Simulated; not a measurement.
# ScB2Co3, PBE with spin-orbit coupling: a self-consistent calculation at fixed positions

Program: an electronic-structure code (development build), plane waves with its own PAW datasets. The cell matches entry 1510622 of the Crystallography Open Database, at 1.034 times its volume per atom.

## Input

Lengths are in Å, energies in eV and positions fractional. Keys for the starting density, mixing and convergence are left out.

```yaml
crystal:
  lattice:
    - [4.91813987, 0.0, 0.0]
    - [-2.45906993, 4.25923653, 0.0]
    - [0.0, 0.0, 3.0303588]
  atoms:
    - { symbol: Sc, position: [0.0, 0.0, 0.0] }
    - { symbol: B, position: [0.3333, 0.6667, 0.0] }
    - { symbol: B, position: [0.6666, 0.3333, 0.0] }
    - { symbol: Co, position: [0.5, 0.0, 0.5], spin: 3, spin_axis: [0.0, 0.0, 1.0] }
    - { symbol: Co, position: [0.5, 0.5, 0.5], spin: 3, spin_axis: [0.0, 0.0, 1.0] }
    - { symbol: Co, position: [0.0, 0.5, 0.5], spin: 3, spin_axis: [0.0, 0.0, 1.0] }
kpoints:
  mp_grid: { grid: [4, 4, 6], shift: [0.0, 0.0, 0.0] }
magnetization:
  noncollinear: true
  spin_orbit: true
scf:
  occupations: { method: fermi_dirac }
hamiltonian:
  pseudopotentials: { kind: paw_fr }
  xc: pbe
basis:
  ecutwfc: 420
```

## Result

- Free energy: -17830.2193 eV per cell, -2971.7032 eV per atom (its zero depends on the PAW datasets)
- Energy extrapolated to zero smearing: -17830.1598 eV per cell
- Valence electrons: 68
- k-points at the start of the run: 40
- Spin: spinor wavefunctions, with every site's spin moment under 0.01 μB

Electrons near each atom are the smooth valence density's integral over a sphere (radii in Å: Sc 1.40, B 1.15, Co 1.39). The spheres may overlap, only waves up to 11 Å⁻¹ are summed, and the values aren't ionic charges.

| Atom | Electrons |
|---|---|
| Sc 1 | 9.49 |
| B 2 | 3.07 |
| B 3 | 3.07 |
| Co 4 | 17.42 |
| Co 5 | 17.42 |
| Co 6 | 17.42 |

Long-wave Fourier components of the smooth valence density, as its integral over the cell times exp(-iG·r), in electrons:

| h k l | d, Å | Re | Im |
|---|---|---|---|
| 0 1 0 | 4.259 | -8.47 | 0.00 |
| 1 0 0 | 4.259 | -8.47 | 0.00 |
| 1 -1 0 | 4.259 | -8.47 | 0.00 |
| 0 0 1 | 3.030 | -28.9 | 0.00 |
| 0 1 1 | 2.469 | 15.5 | 0.00 |
| 0 1 -1 | 2.469 | 15.5 | 0.00 |
| 1 -1 1 | 2.469 | 15.5 | 0.00 |
| 1 -1 -1 | 2.469 | 15.5 | 0.00 |
| 1 0 1 | 2.469 | 15.5 | 0.00 |
| 1 0 -1 | 2.469 | 15.5 | 0.00 |
| 1 -2 0 | 2.459 | -4.23 | 0.00 |
| 1 1 0 | 2.459 | -4.23 | 0.00 |
| 2 -1 0 | 2.459 | -4.23 | 0.00 |
| 0 2 0 | 2.130 | 33.9 | 0.00 |

This state isn't known to be the ground state.
